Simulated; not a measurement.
# CuKF3, PBE with spin-orbit coupling: a self-consistent calculation at fixed positions

Program: an electronic-structure code (development build), plane waves with its own PAW datasets. The cell is a known structure type with other elements put in, at an estimated volume. It was generated, and needn't be a real material.

## Input

Lengths are in Å, energies in eV and positions fractional. Keys for the starting density, mixing and convergence are left out.

```yaml
crystal:
  lattice:
    - [4.119023, 0.0, 0.0]
    - [0.0, 4.119023, 0.0]
    - [0.0, 0.0, 4.119023]
  atoms:
    - { symbol: Cu, position: [0.0, 0.0, 0.0], spin: 1, spin_axis: [1.0, 0.0, 0.0] }
    - { symbol: K, position: [0.5, 0.5, 0.5] }
    - { symbol: F, position: [0.5, 0.0, 0.0] }
    - { symbol: F, position: [0.0, 0.5, 0.0] }
    - { symbol: F, position: [0.0, 0.0, 0.5] }
kpoints:
  mp_grid: { grid: [5, 5, 5], shift: [0.5, 0.5, 0.5] }
magnetization:
  noncollinear: true
  spin_orbit: true
scf:
  occupations: { method: methfessel_paxton, width: 0.1341 }
hamiltonian:
  pseudopotentials: { kind: paw_fr }
  xc: pbe
basis:
  ecutwfc: 420
```

## Result

- Free energy: -10590.5622 eV per cell, -2118.1124 eV per atom (its zero depends on the PAW datasets)
- Energy extrapolated to zero smearing: -10590.5620 eV per cell
- Valence electrons: 49
- k-points at the start of the run: 18
- Spin: spinor wavefunctions
- Total spin moment of the cell: about (0.9, 0.0, 0.0) μB

Electrons near each atom are the smooth valence density's integral over a sphere (radii in Å: Cu 1.40, K 1.40, F 0.96). The spheres may overlap, only waves up to 11 Å⁻¹ are summed, and the values aren't ionic charges. The spin moments are the program's own, under a smooth weight round each atom that overlaps its neighbours', so an atom can show some of a neighbour's spin and they needn't add up to the total.

| Atom | Electrons | Spin moment (x, y, z), μB |
|---|---|---|
| Cu 1 | 18.49 | 0.65, 0.00, 0.00 |
| K 2 | 7.83 | 0.00, 0.00, 0.00 |
| F 3 | 6.69 | 0.10, 0.00, 0.00 |
| F 4 | 6.69 | 0.10, 0.00, 0.00 |
| F 5 | 6.69 | 0.10, 0.00, 0.00 |

Long-wave Fourier components of the smooth valence density, as the integral over the cell of the density times exp(-iG·r), in electrons:

| h k l | d, Å | Re | Im |
|---|---|---|---|
| 0 0 1 | 4.119 | 15.9 | 0.00 |
| 0 1 0 | 4.119 | 15.9 | 0.00 |
| 1 0 0 | 4.119 | 15.9 | 0.00 |
| 0 1 1 | 2.913 | 13.7 | 0.00 |
| 0 1 -1 | 2.913 | 13.7 | 0.00 |
| 1 0 1 | 2.913 | 13.7 | 0.00 |
| 1 0 -1 | 2.913 | 13.7 | 0.00 |
| 1 1 0 | 2.913 | 13.7 | 0.00 |
| 1 -1 0 | 2.913 | 13.7 | 0.00 |
| 1 1 1 | 2.378 | -5.19 | 0.00 |
| 1 1 -1 | 2.378 | -5.19 | 0.00 |
| 1 -1 1 | 2.378 | -5.19 | 0.00 |
| 1 -1 -1 | 2.378 | -5.19 | 0.00 |
| 0 0 2 | 2.059 | 27.1 | 0.00 |

This state isn't known to be the ground state.
